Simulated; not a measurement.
# ErIn5Co, r2SCAN: a self-consistent calculation at fixed positions

Program: an electronic-structure code (development build), plane waves with its own PAW datasets. The cell is a known structure type with other elements put in, at an estimated volume. It was generated, and needn't be a real material.

## Input

Lengths are in Å, energies in eV and positions fractional. Keys for the starting density, mixing and convergence are left out.

```yaml
crystal:
  lattice:
    - [4.592815, 0.0, 0.0]
    - [0.0, 4.592815, 0.0]
    - [0.0, 0.0, 7.526586]
  atoms:
    - { symbol: Er, position: [0.0, 0.0, 0.0] }
    - { symbol: In, position: [0.0, 0.5, 0.3103] }
    - { symbol: In, position: [0.5, 0.0, 0.3103] }
    - { symbol: In, position: [0.0, 0.5, 0.6897] }
    - { symbol: In, position: [0.5, 0.0, 0.6897] }
    - { symbol: Co, position: [0.0, 0.0, 0.5] }
    - { symbol: In, position: [0.5, 0.5, 0.0] }
kpoints:
  mp_grid: { grid: [4, 4, 3], shift: [0.0, 0.0, 0.0] }
magnetization:
  spin_polarized: false
scf:
  occupations: { method: fermi_dirac }
  lower_state_search: standard
hamiltonian:
  pseudopotentials: { kind: paw }
  xc: r2scan
basis:
  ecutwfc: 500
```

## Result

- Free energy: -45289.3417 eV per cell, -6469.9060 eV per atom (its zero depends on the PAW datasets)
- Energy extrapolated to zero smearing: -45289.1268 eV per cell
- Valence electrons: 104
- k-points at the start of the run: 26 (the crystal's symmetry wasn't imposed)
- Spin: not polarised

Electrons near each atom are the smooth valence density's integral over a sphere (radii in Å: Er 1.40, In 1.40, Co 1.39). The spheres may overlap, only waves up to 11 Å⁻¹ are summed, and the values aren't ionic charges.

| Atom | Electrons |
|---|---|
| Er 1 | 20.00 |
| In 2 | 11.51 |
| In 3 | 11.51 |
| In 4 | 11.51 |
| In 5 | 11.51 |
| Co 6 | 16.65 |
| In 7 | 11.51 |

Long-wave Fourier components of the smooth valence density, as its integral over the cell times exp(-iG·r), in electrons:

| h k l | d, Å | Re | Im |
|---|---|---|---|
| 0 0 1 | 7.527 | -1.51 | 0.00 |
| 0 1 0 | 4.593 | 22.8 | 0.00 |
| 1 0 0 | 4.593 | 22.8 | 0.00 |
| 0 1 1 | 3.921 | -6.68 | 0.00 |
| 0 1 -1 | 3.921 | -6.68 | 0.00 |
| 1 0 1 | 3.921 | -6.69 | 0.00 |
| 1 0 -1 | 3.921 | -6.68 | 0.00 |
| 0 0 2 | 3.763 | 13.4 | 0.00 |
| 1 1 0 | 3.248 | 4.07 | 0.00 |
| 1 -1 0 | 3.248 | 4.07 | 0.00 |
| 1 1 1 | 2.982 | 20.5 | 0.00 |
| 1 1 -1 | 2.982 | 20.5 | 0.00 |
| 1 -1 1 | 2.982 | 20.5 | 0.00 |
| 1 -1 -1 | 2.982 | 20.5 | 0.00 |

This state isn't known to be the ground state.
